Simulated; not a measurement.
# LiAs, r2SCAN: a self-consistent calculation at fixed positions

Program: an electronic-structure code (development build), plane waves with its own PAW datasets. The cell is a known structure type with other elements put in, at an estimated volume. It was generated, and needn't be a real material.

## Input

Lengths are in Å, energies in eV and positions fractional. Keys for the starting density, mixing and convergence are left out.

```yaml
crystal:
  lattice:
    - [0.0, 2.599877, 2.599877]
    - [2.599877, 0.0, 2.599877]
    - [2.599877, 2.599877, 0.0]
  atoms:
    - { symbol: Li, position: [0.0, 0.0, 0.0] }
    - { symbol: As, position: [0.5, 0.5, 0.5] }
kpoints:
  mp_grid: { grid: [6, 6, 6], shift: [0.0, 0.0, 0.0] }
magnetization:
  spin_polarized: false
scf:
  occupations: { method: fermi_dirac }
  lower_state_search: "off"
hamiltonian:
  pseudopotentials: { kind: paw }
  xc: r2scan
basis:
  ecutwfc: 500
```

## Result

- Free energy: -5069.6394 eV per cell, -2534.8197 eV per atom (its zero depends on the PAW datasets)
- Energy extrapolated to zero smearing: -5069.6174 eV per cell
- Valence electrons: 18
- k-points at the start of the run: 16
- Spin: not polarised

Electrons near each atom are the smooth valence density's integral over a sphere (radii in Å: Li 1.40, As 1.40). The spheres may overlap, only waves up to 11 Å⁻¹ are summed, and the values aren't ionic charges.

| Atom | Electrons |
|---|---|
| Li 1 | 2.96 |
| As 2 | 13.78 |

Long-wave Fourier components of the smooth valence density, as the integral over the cell of the density times exp(-iG·r), in electrons:

| h k l | d, Å | Re | Im |
|---|---|---|---|
| 0 0 1 | 3.002 | -8.16 | 0.00 |
| 0 1 0 | 3.002 | -8.16 | 0.00 |
| 1 0 0 | 3.002 | -8.16 | 0.00 |
| 1 1 1 | 3.002 | -8.16 | 0.00 |
| 0 1 1 | 2.600 | 10.7 | 0.00 |
| 1 0 1 | 2.600 | 10.7 | 0.00 |
| 1 1 0 | 2.600 | 10.7 | 0.00 |
| 1 2 1 | 1.838 | 7.95 | 0.00 |
| 2 1 1 | 1.838 | 7.95 | 0.00 |
| 0 1 -1 | 1.838 | 7.95 | 0.00 |
| 1 0 -1 | 1.838 | 7.95 | 0.00 |
| 1 1 2 | 1.838 | 7.95 | 0.00 |
| 1 -1 0 | 1.838 | 7.95 | 0.00 |
| 0 1 2 | 1.568 | -4.13 | 0.00 |

This state isn't known to be the ground state.
